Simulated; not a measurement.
# Li3LaBi2, revPBE with spin-orbit coupling: a self-consistent calculation at fixed positions

Program: an electronic-structure code (development build), plane waves with its own PAW datasets. The cell is strained, with displaced atoms. It was generated, and needn't be a real material.

## Input

Lengths are in Å, energies in eV and positions fractional. Keys for the starting density, mixing and convergence are left out.

```yaml
crystal:
  lattice:
    - [4.613072, -0.011788, 0.003777]
    - [-2.316745, 3.964294, -0.022936]
    - [0.006061, -0.038997, 7.410271]
  atoms:
    - { symbol: Li, position: [0.320053, 0.650738, 0.640965] }
    - { symbol: Li, position: [0.684723, 0.341583, 0.364274] }
    - { symbol: Li, position: [0.039762, 0.012645, 0.480827] }
    - { symbol: La, position: [0.004455, 0.00443, 0.031632] }
    - { symbol: Bi, position: [0.353226, 0.67812, 0.266788] }
    - { symbol: Bi, position: [0.718351, 0.340768, 0.732766] }
kpoints:
  mp_grid: { grid: [5, 5, 3], shift: [0.0, 0.5, 0.0] }
magnetization:
  noncollinear: true
  spin_orbit: true
scf:
  occupations: { method: fermi_dirac }
hamiltonian:
  pseudopotentials: { kind: paw_fr }
  xc: revpbe
basis:
  ecutwfc: 420
```

## Result

- Free energy: -31780.6245 eV per cell, -5296.7708 eV per atom (its zero depends on the PAW datasets)
- Energy extrapolated to zero smearing: -31780.6103 eV per cell
- Valence electrons: 50
- k-points at the start of the run: 38
- Spin: spinor wavefunctions, with every site's spin moment under 0.01 μB

Electrons near each atom are the smooth valence density's integral over a sphere (radii in Å: Li 1.40, La 1.40, Bi 1.40). The spheres may overlap, only waves up to 11 Å⁻¹ are summed, and the values aren't ionic charges.

| Atom | Electrons |
|---|---|
| Li 1 | 2.89 |
| Li 2 | 2.90 |
| Li 3 | 2.61 |
| La 4 | 8.21 |
| Bi 5 | 13.16 |
| Bi 6 | 13.07 |

Long-wave Fourier components of the smooth valence density, as its integral over the cell times exp(-iG·r), in electrons:

| h k l | d, Å | Re | Im |
|---|---|---|---|
| 0 0 1 | 7.410 | -0.10 | -2.00 |
| 1 -1 0 | 3.995 | -6.33 | 1.73 |
| 1 0 0 | 3.977 | -2.07 | 1.24 |
| 0 1 0 | 3.958 | -4.47 | 0.19 |
| 0 0 2 | 3.705 | -12.8 | -1.64 |
| 1 -1 1 | 3.526 | 17.6 | -3.45 |
| 1 0 -1 | 3.510 | 18.6 | -2.40 |
| 0 1 -1 | 3.507 | -8.08 | 2.36 |
| 1 -1 -1 | 3.506 | -6.47 | 3.78 |
| 1 0 1 | 3.498 | -8.79 | 2.54 |
| 0 1 1 | 3.476 | 18.7 | -2.18 |
| 1 -1 2 | 2.726 | 13.8 | -2.41 |
| 0 1 -2 | 2.719 | 11.5 | -0.08 |
| 1 0 -2 | 2.716 | 10.9 | -0.18 |

This state isn't known to be the ground state.
